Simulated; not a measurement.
# Li8Zn4Si4, PBE: a self-consistent calculation at fixed positions

Program: an electronic-structure code (development build), plane waves with its own PAW datasets. The cell is strained, with displaced atoms. It was generated, and needn't be a real material.

## Input

Lengths are in Å, energies in eV and positions fractional. Keys for the starting density, mixing and convergence are left out.

```yaml
crystal:
  lattice:
    - [4.265979, -0.00026, 0.000528]
    - [-2.133215, 3.693866, -0.000548]
    - [0.002045, -0.001268, 16.518934]
  atoms:
    - { symbol: Li, position: [0.237721, 0.625785, 0.055646] }
    - { symbol: Li, position: [0.648923, 0.363044, 0.944359] }
    - { symbol: Zn, position: [0.023595, 0.987165, 0.399657] }
    - { symbol: Zn, position: [0.000145, 0.950434, 0.60855] }
    - { symbol: Li, position: [0.255565, 0.585945, 0.549603] }
    - { symbol: Li, position: [0.727512, 0.429707, 0.458569] }
    - { symbol: Zn, position: [0.044346, 0.9952, 0.137606] }
    - { symbol: Zn, position: [0.090794, 0.027864, 0.852053] }
    - { symbol: Si, position: [0.297647, 0.637276, 0.890477] }
    - { symbol: Si, position: [0.700754, 0.347084, 0.125396] }
    - { symbol: Li, position: [0.297753, 0.63191, 0.700066] }
    - { symbol: Li, position: [0.666647, 0.33827, 0.292831] }
    - { symbol: Li, position: [0.308064, 0.641946, 0.198968] }
    - { symbol: Li, position: [0.686963, 0.399481, 0.783802] }
    - { symbol: Si, position: [0.365203, 0.607733, 0.380632] }
    - { symbol: Si, position: [0.635059, 0.331306, 0.630326] }
kpoints:
  mp_grid: { grid: [5, 5, 1], shift: [0.0, 0.0, 0.5] }
magnetization:
  spin_polarized: false
scf:
  occupations: { method: fermi_dirac }
  lower_state_search: "off"
hamiltonian:
  pseudopotentials: { kind: paw }
  xc: pbe
basis:
  ecutwfc: 420
```

## Result

- Free energy: -17459.0829 eV per cell, -1091.1927 eV per atom (its zero depends on the PAW datasets)
- Energy extrapolated to zero smearing: -17459.0485 eV per cell
- Valence electrons: 88
- k-points at the start of the run: 13
- Spin: not polarised

Electrons near each atom are the smooth valence density's integral over a sphere (radii in Å: Li 1.40, Zn 1.40, Si 1.40). The spheres may overlap, only waves up to 11 Å⁻¹ are summed, and the values aren't ionic charges.

| Atom | Electrons |
|---|---|
| Li 1 | 2.91 |
| Li 2 | 2.82 |
| Zn 3 | 11.40 |
| Zn 4 | 11.41 |
| Li 5 | 2.87 |
| Li 6 | 2.97 |
| Zn 7 | 11.40 |
| Zn 8 | 11.38 |
| Si 9 | 3.31 |
| Si 10 | 3.38 |
| Li 11 | 2.72 |
| Li 12 | 2.65 |
| Li 13 | 2.85 |
| Li 14 | 2.82 |
| Si 15 | 3.34 |
| Si 16 | 3.37 |

Long-wave Fourier components of the smooth valence density, as its integral over the cell times exp(-iG·r), in electrons:

| h k l | d, Å | Re | Im |
|---|---|---|---|
| 0 0 1 | 16.519 | -4.00 | 1.06 |
| 0 0 2 | 8.259 | 0.99 | -1.59 |
| 0 0 3 | 5.506 | -10.7 | -2.47 |
| 0 0 4 | 4.130 | -36.3 | 1.34 |
| 1 -1 0 | 3.695 | 25.7 | -12.4 |
| 1 0 0 | 3.694 | 27.4 | -9.58 |
| 0 1 0 | 3.694 | 20.1 | 1.95 |
| 1 -1 1 | 3.606 | -2.63 | 0.33 |
| 1 -1 -1 | 3.605 | -6.71 | -1.15 |
| 1 0 1 | 3.605 | -2.44 | -4.21 |
| 1 0 -1 | 3.605 | -5.23 | -3.78 |
| 0 1 -1 | 3.605 | -2.26 | -3.33 |
| 0 1 1 | 3.605 | -1.76 | -3.38 |
| 1 -1 2 | 3.373 | 2.91 | 2.16 |

This state isn't known to be the ground state.
